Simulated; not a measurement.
# KH, HSE06: a self-consistent calculation at fixed positions

Program: an electronic-structure code (development build), plane waves with its own PAW datasets. The cell is a known structure type with other elements put in, at an estimated volume. It was generated, and needn't be a real material.

## Input

Lengths are in Å, energies in eV and positions fractional. Keys for the starting density, mixing and convergence are left out.

```yaml
crystal:
  lattice:
    - [0.0, 3.032876, 3.032876]
    - [3.032876, 0.0, 3.032876]
    - [3.032876, 3.032876, 0.0]
  atoms:
    - { symbol: K, position: [0.0, 0.0, 0.0] }
    - { symbol: H, position: [0.5, 0.5, 0.5] }
kpoints:
  mp_grid: { grid: [3, 3, 3], shift: [0, 0, 0] }
magnetization:
  spin_polarized: false
scf:
  occupations: { method: fermi_dirac }
hamiltonian:
  pseudopotentials: { kind: paw }
  xc: hse06
basis:
  ecutwfc: 420
```

## Result

The hybrid ran on the mesh above. Its free energy and density were then corrected to a 5×5×5 mesh, by adding the change that a PBE run showed between the two meshes.

- Free energy: -1554.9287 eV per cell, -777.4644 eV per atom (its zero depends on the PAW datasets)
- Valence electrons: 10
- k-points at the start of the run: 4
- Spin: not polarised

Electrons near each atom are the smooth valence density's integral over a sphere (radii in Å: K 1.40, H 0.66). The spheres may overlap, only waves up to 11 Å⁻¹ are summed, and the values aren't ionic charges.

| Atom | Electrons |
|---|---|
| K 1 | 7.80 |
| H 2 | 0.58 |

Long-wave Fourier components of the smooth valence density, as its integral over the cell times exp(-iG·r), in electrons:

| h k l | d, Å | Re | Im |
|---|---|---|---|
| 0 0 1 | 3.502 | 4.76 | 0.00 |
| 0 1 0 | 3.502 | 4.76 | 0.00 |
| 1 0 0 | 3.502 | 4.76 | 0.00 |
| 1 1 1 | 3.502 | 4.76 | 0.00 |
| 0 1 1 | 3.033 | 5.97 | 0.00 |
| 1 0 1 | 3.033 | 5.97 | 0.00 |
| 1 1 0 | 3.033 | 5.97 | 0.00 |
| 0 1 -1 | 2.145 | 3.82 | 0.00 |
| 1 0 -1 | 2.145 | 3.82 | 0.00 |
| 1 1 2 | 2.145 | 3.82 | 0.00 |
| 1 2 1 | 2.145 | 3.82 | 0.00 |
| 1 -1 0 | 2.145 | 3.82 | 0.00 |
| 2 1 1 | 2.145 | 3.82 | 0.00 |
| 0 1 2 | 1.829 | 2.11 | 0.00 |

This state isn't known to be the ground state.
